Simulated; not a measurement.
# Cl2Sr3O5Co2, PBE +U: a self-consistent calculation at fixed positions

Program: an electronic-structure code (development build), plane waves with its own PAW datasets. The cell matches entry 1525986 of the Crystallography Open Database, at 0.967 times its volume per atom.

## Input

Lengths are in Å, energies in eV and positions fractional. Keys for the starting density, mixing and convergence are left out.

```yaml
crystal:
  lattice:
    - [-1.92349376, 1.92349376, 11.80368417]
    - [1.92349376, -1.92349376, 11.80368417]
    - [1.92349376, 1.92349376, -11.80368417]
  atoms:
    - { symbol: Cl, position: [0.29297, 0.29297, 0.0] }
    - { symbol: Cl, position: [0.70703, 0.70703, 0.0] }
    - { symbol: Sr, position: [0.15625, 0.15625, 0.0] }
    - { symbol: Sr, position: [0.84375, 0.84375, 0.0] }
    - { symbol: Sr, position: [0.0, 0.0, 0.0] }
    - { symbol: O, position: [0.5, 0.5, 0.0] }
    - { symbol: O, position: [0.08984, 0.58984, 0.5] }
    - { symbol: O, position: [0.58984, 0.08984, 0.5] }
    - { symbol: O, position: [0.91016, 0.41016, 0.5] }
    - { symbol: O, position: [0.41016, 0.91016, 0.5] }
    - { symbol: Co, position: [0.41992, 0.41992, 0.0], spin: 3.0 }
    - { symbol: Co, position: [0.58008, 0.58008, 0.0], spin: 3.0 }
kpoints:
  mp_grid: { grid: [5, 5, 7], shift: [0.0, 0.0, 0.0] }
magnetization:
  spin_polarized: true
scf:
  occupations: { method: methfessel_paxton, width: 0.2784 }
hamiltonian:
  pseudopotentials: { kind: paw }
  xc: pbe
  hubbard:
    projectors: all-electron-ortho-atomic
    sites: [{ species: Co, l: d, u_eff: 5.62 }]
basis:
  ecutwfc: 420
```

## Result

- Free energy: -25887.0699 eV per cell, -2157.2558 eV per atom (its zero depends on the PAW datasets)
- Energy extrapolated to zero smearing: -25887.0730 eV per cell
- Valence electrons: 108
- k-points at the start of the run: 88 (the crystal's symmetry wasn't imposed)
- Spin: collinear
- Total spin moment of the cell: about 4.0 μB

Electrons near each atom are the smooth valence density's integral over a sphere (radii in Å: Cl 1.28, Sr 1.40, O 0.95, Co 1.39). The spheres may overlap, only waves up to 11 Å⁻¹ are summed, and the values aren't ionic charges. The spin moments are the program's own, from other spheres that don't overlap.

| Atom | Electrons | Spin moment, μB |
|---|---|---|
| Cl 1 | 6.29 | 0.00 |
| Cl 2 | 6.29 | 0.00 |
| Sr 3 | 8.18 | 0.00 |
| Sr 4 | 8.18 | 0.00 |
| Sr 5 | 8.02 | 0.00 |
| O 6 | 5.68 | -0.18 |
| O 7 | 5.70 | -0.12 |
| O 8 | 5.70 | -0.12 |
| O 9 | 5.70 | -0.12 |
| O 10 | 5.70 | -0.12 |
| Co 11 | 17.28 | 2.10 |
| Co 12 | 17.28 | 2.10 |

Long-wave Fourier components of the smooth valence density, as its integral over the cell times exp(-iG·r), in electrons:

| h k l | d, Å | Re | Im |
|---|---|---|---|
| 1 1 -1 | 11.804 | 24.4 | 0.00 |
| 2 2 -2 | 5.902 | -19.5 | 0.00 |
| 3 3 -3 | 3.935 | -24.5 | 0.00 |
| 0 1 0 | 3.797 | -19.0 | -0.01 |
| 0 1 -1 | 3.797 | -19.0 | 0.00 |
| 1 0 0 | 3.797 | -19.0 | 0.00 |
| 1 0 -1 | 3.797 | -19.0 | 0.01 |
| 1 2 -2 | 3.456 | -5.68 | 0.00 |
| 1 2 -1 | 3.456 | -5.67 | -0.02 |
| 2 1 -2 | 3.456 | -5.67 | 0.02 |
| 2 1 -1 | 3.456 | -5.67 | 0.00 |
| 2 3 -2 | 2.982 | 15.0 | -0.02 |
| 2 3 -3 | 2.982 | 14.9 | 0.00 |
| 3 2 -3 | 2.982 | 15.0 | 0.02 |

This state isn't known to be the ground state.
